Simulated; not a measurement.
# AsRh2, r2SCAN +U: a self-consistent calculation at fixed positions

Program: an electronic-structure code (development build), plane waves with its own PAW datasets. The cell is a known structure type with other elements put in, then strained and with its atoms displaced. It was generated, and needn't be a real material.

## Input

Lengths are in Å, energies in eV and positions fractional. Keys for the starting density, mixing and convergence are left out.

```yaml
crystal:
  lattice:
    - [-0.061834, 2.892618, 2.785099]
    - [2.795281, 0.015915, 2.707351]
    - [2.83823, 2.857819, -0.027034]
  atoms:
    - { symbol: As, position: [0.986012, 0.945832, 0.963177] }
    - { symbol: Rh, position: [0.318608, 0.273872, 0.197676] }
    - { symbol: Rh, position: [0.724272, 0.735697, 0.779035] }
kpoints:
  mp_grid: { grid: [5, 6, 6], shift: [0.0, 0.5, 0.5] }
magnetization:
  spin_polarized: false
scf:
  occupations: { method: gaussian, width: 0.1721 }
  lower_state_search: "off"
hamiltonian:
  pseudopotentials: { kind: paw }
  xc: r2scan
  hubbard:
    projectors: all-electron-ortho-atomic
    sites: [{ species: As, l: p, u_eff: 1.83 }]
basis:
  ecutwfc: 500
```

## Result

- Free energy: -17693.4387 eV per cell, -5897.8129 eV per atom (its zero depends on the PAW datasets)
- Energy extrapolated to zero smearing: -17693.4302 eV per cell
- Valence electrons: 49
- k-points at the start of the run: 90
- Spin: not polarised

Electrons near each atom are the smooth valence density's integral over a sphere (radii in Å: As 1.40, Rh 1.40). The spheres may overlap, only waves up to 11 Å⁻¹ are summed, and the values aren't ionic charges.

| Atom | Electrons |
|---|---|
| As 1 | 15.22 |
| Rh 2 | 16.75 |
| Rh 3 | 16.77 |

Eigenvalues of the Hubbard occupation matrices (for one spin):

- As 1 4p: 0.56 0.56 0.58

Long-wave Fourier components of the smooth valence density, as the integral over the cell of the density times exp(-iG·r), in electrons:

| h k l | d, Å | Re | Im |
|---|---|---|---|
| 1 0 0 | 3.328 | 3.88 | 1.85 |
| 0 0 1 | 3.274 | 16.1 | 2.84 |
| 1 1 1 | 3.231 | 11.9 | 6.06 |
| 0 1 0 | 3.206 | 7.11 | 3.56 |
| 1 0 1 | 2.867 | -11.3 | 4.37 |
| 0 1 1 | 2.846 | -12.2 | 4.43 |
| 1 1 0 | 2.758 | -9.33 | 7.01 |
| 1 -1 0 | 2.026 | 20.3 | -3.21 |
| 1 0 -1 | 2.019 | 18.4 | -3.42 |
| 1 1 2 | 2.014 | 18.0 | 5.35 |
| 2 1 1 | 2.006 | 17.0 | 2.16 |
| 0 1 -1 | 1.970 | 19.1 | -0.49 |
| 1 2 1 | 1.945 | 15.9 | 4.33 |
| 2 0 1 | 1.739 | 8.93 | 1.76 |

This state isn't known to be the ground state.
